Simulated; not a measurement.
# Zn4Br8, r2SCAN: a self-consistent calculation at fixed positions

Program: an electronic-structure code (development build), plane waves with its own PAW datasets. The cell is a slab in vacuum. It was generated, and needn't be a real material.

## Input

Lengths are in Å, energies in eV and positions fractional. Keys for the starting density, mixing and convergence are left out.

```yaml
crystal:
  lattice:
    - [3.935874, 0.0, 0.0]
    - [2.433003, 6.146765, 0.0]
    - [0.0, 0.0, 29.07550358]
  atoms:
    - { symbol: Zn, position: [0.680335, 0.938189, 0.3313462] }
    - { symbol: Zn, position: [0.26478, 0.874566, 0.44530968] }
    - { symbol: Zn, position: [0.823035, 0.726946, 0.55713407] }
    - { symbol: Zn, position: [0.225719, 0.664462, 0.67484627] }
    - { symbol: Br, position: [0.35894, 0.699727, 0.34606654] }
    - { symbol: Br, position: [0.874092, 0.553868, 0.46886173] }
    - { symbol: Br, position: [0.426489, 0.469363, 0.5846059] }
    - { symbol: Br, position: [0.93213, 0.38159, 0.70765769] }
    - { symbol: Br, position: [0.1188, 0.221743, 0.29234231] }
    - { symbol: Br, position: [0.663449, 0.103412, 0.40849784] }
    - { symbol: Br, position: [0.113097, 0.013892, 0.52501912] }
    - { symbol: Br, position: [0.689838, 0.938915, 0.64643848] }
kpoints:
  mp_grid: { grid: [5, 3, 1], shift: [0.5, 0.5, 0.0] }
magnetization:
  spin_polarized: false
scf:
  occupations: { method: fermi_dirac }
  lower_state_search: "off"
hamiltonian:
  pseudopotentials: { kind: paw }
  xc: r2scan
efield:
  axis: 3
  dipole_correction: true
basis:
  ecutwfc: 500
```

## Result

- Free energy: -35655.0216 eV per cell, -2971.2518 eV per atom (its zero depends on the PAW datasets)
- Energy extrapolated to zero smearing: -35655.0181 eV per cell
- Valence electrons: 104
- k-points at the start of the run: 8
- Spin: not polarised

Electrons near each atom are the smooth valence density's integral over a sphere (radii in Å: Zn 1.40, Br 1.40). The spheres may overlap, only waves up to 11 Å⁻¹ are summed, and the values aren't ionic charges.

| Atom | Electrons |
|---|---|
| Zn 1 | 11.05 |
| Zn 2 | 10.90 |
| Zn 3 | 10.82 |
| Zn 4 | 10.83 |
| Br 5 | 6.12 |
| Br 6 | 6.05 |
| Br 7 | 6.06 |
| Br 8 | 5.99 |
| Br 9 | 6.04 |
| Br 10 | 6.13 |
| Br 11 | 6.09 |
| Br 12 | 6.07 |

Long-wave Fourier components of the smooth valence density, as its integral over the cell times exp(-iG·r), in electrons:

| h k l | d, Å | Re | Im |
|---|---|---|---|
| 0 0 1 | 29.076 | -70.8 | -0.37 |
| 0 0 2 | 14.538 | 7.68 | 0.80 |
| 0 0 3 | 9.692 | 22.9 | -0.72 |
| 0 0 4 | 7.269 | -6.64 | -0.33 |
| 0 1 0 | 6.147 | 9.82 | 26.0 |
| 0 1 1 | 6.014 | -14.2 | -41.7 |
| 0 1 -1 | 6.014 | -2.91 | -3.16 |
| 0 0 5 | 5.815 | -17.0 | 1.55 |
| 0 1 2 | 5.662 | 9.40 | 30.7 |
| 0 1 -2 | 5.662 | -1.13 | -8.13 |
| 0 1 3 | 5.191 | 1.27 | -2.16 |
| 0 1 -3 | 5.191 | 2.93 | 7.64 |
| 0 0 6 | 4.846 | 12.9 | -1.32 |
| 0 1 4 | 4.694 | -6.12 | -12.0 |

This state isn't known to be the ground state.
